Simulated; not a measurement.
# Cd6Lu2, r2SCAN: a self-consistent calculation at fixed positions

Program: an electronic-structure code (development build), plane waves with its own PAW datasets. The cell is strained, with displaced atoms. It was generated, and needn't be a real material.

## Input

Lengths are in Å, energies in eV and positions fractional. Keys for the starting density, mixing and convergence are left out.

```yaml
crystal:
  lattice:
    - [3.481872, 5.115352, -0.052061]
    - [3.565643, -5.172224, 0.051905]
    - [0.000104, 0.047164, -4.586601]
  atoms:
    - { symbol: Cd, position: [0.32073, 0.078893, 0.751149] }
    - { symbol: Cd, position: [0.662475, 0.865575, 0.246638] }
    - { symbol: Cd, position: [0.06199, 0.325857, 0.243748] }
    - { symbol: Cd, position: [0.895786, 0.721052, 0.801659] }
    - { symbol: Lu, position: [0.394567, 0.63481, 0.723754] }
    - { symbol: Lu, position: [0.666497, 0.36795, 0.289153] }
    - { symbol: Cd, position: [0.782005, 0.168864, 0.692842] }
    - { symbol: Cd, position: [0.246668, 0.851286, 0.256667] }
kpoints:
  mp_grid: { grid: [3, 3, 4], shift: [0.0, 0.0, 0.0] }
magnetization:
  spin_polarized: false
scf:
  occupations: { method: fermi_dirac }
  lower_state_search: "off"
hamiltonian:
  pseudopotentials: { kind: paw }
  xc: r2scan
basis:
  ecutwfc: 500
```

## Result

- Free energy: -79095.3070 eV per cell, -9886.9134 eV per atom (its zero depends on the PAW datasets)
- Energy extrapolated to zero smearing: -79095.2532 eV per cell
- Valence electrons: 170
- k-points at the start of the run: 19
- Spin: not polarised

Electrons near each atom are the smooth valence density's integral over a sphere (radii in Å: Cd 1.40, Lu 1.40). The spheres may overlap, only waves up to 11 Å⁻¹ are summed, and the values aren't ionic charges.

| Atom | Electrons |
|---|---|
| Cd 1 | 19.01 |
| Cd 2 | 19.08 |
| Cd 3 | 18.96 |
| Cd 4 | 18.90 |
| Lu 5 | 22.92 |
| Lu 6 | 23.06 |
| Cd 7 | 19.09 |
| Cd 8 | 19.05 |

Long-wave Fourier components of the smooth valence density, as its integral over the cell times exp(-iG·r), in electrons:

| h k l | d, Å | Re | Im |
|---|---|---|---|
| 0 1 0 | 5.858 | 5.63 | 5.55 |
| 1 0 0 | 5.770 | -11.0 | 8.38 |
| 1 -1 0 | 5.143 | -19.6 | 2.75 |
| 0 0 1 | 4.586 | -8.62 | -1.57 |
| 0 1 -1 | 3.631 | 13.5 | 4.05 |
| 1 0 1 | 3.611 | 18.4 | -8.01 |
| 0 1 1 | 3.591 | -10.7 | 15.1 |
| 1 0 -1 | 3.570 | -2.69 | 0.46 |
| 1 1 0 | 3.523 | 13.9 | -17.4 |
| 1 -1 1 | 3.458 | 10.4 | 6.70 |
| 1 -1 -1 | 3.389 | 5.14 | -16.8 |
| 1 -2 0 | 3.103 | -3.15 | -23.3 |
| 2 -1 0 | 3.063 | -2.17 | 0.71 |
| 0 2 0 | 2.929 | -28.9 | 9.61 |

This state isn't known to be the ground state.
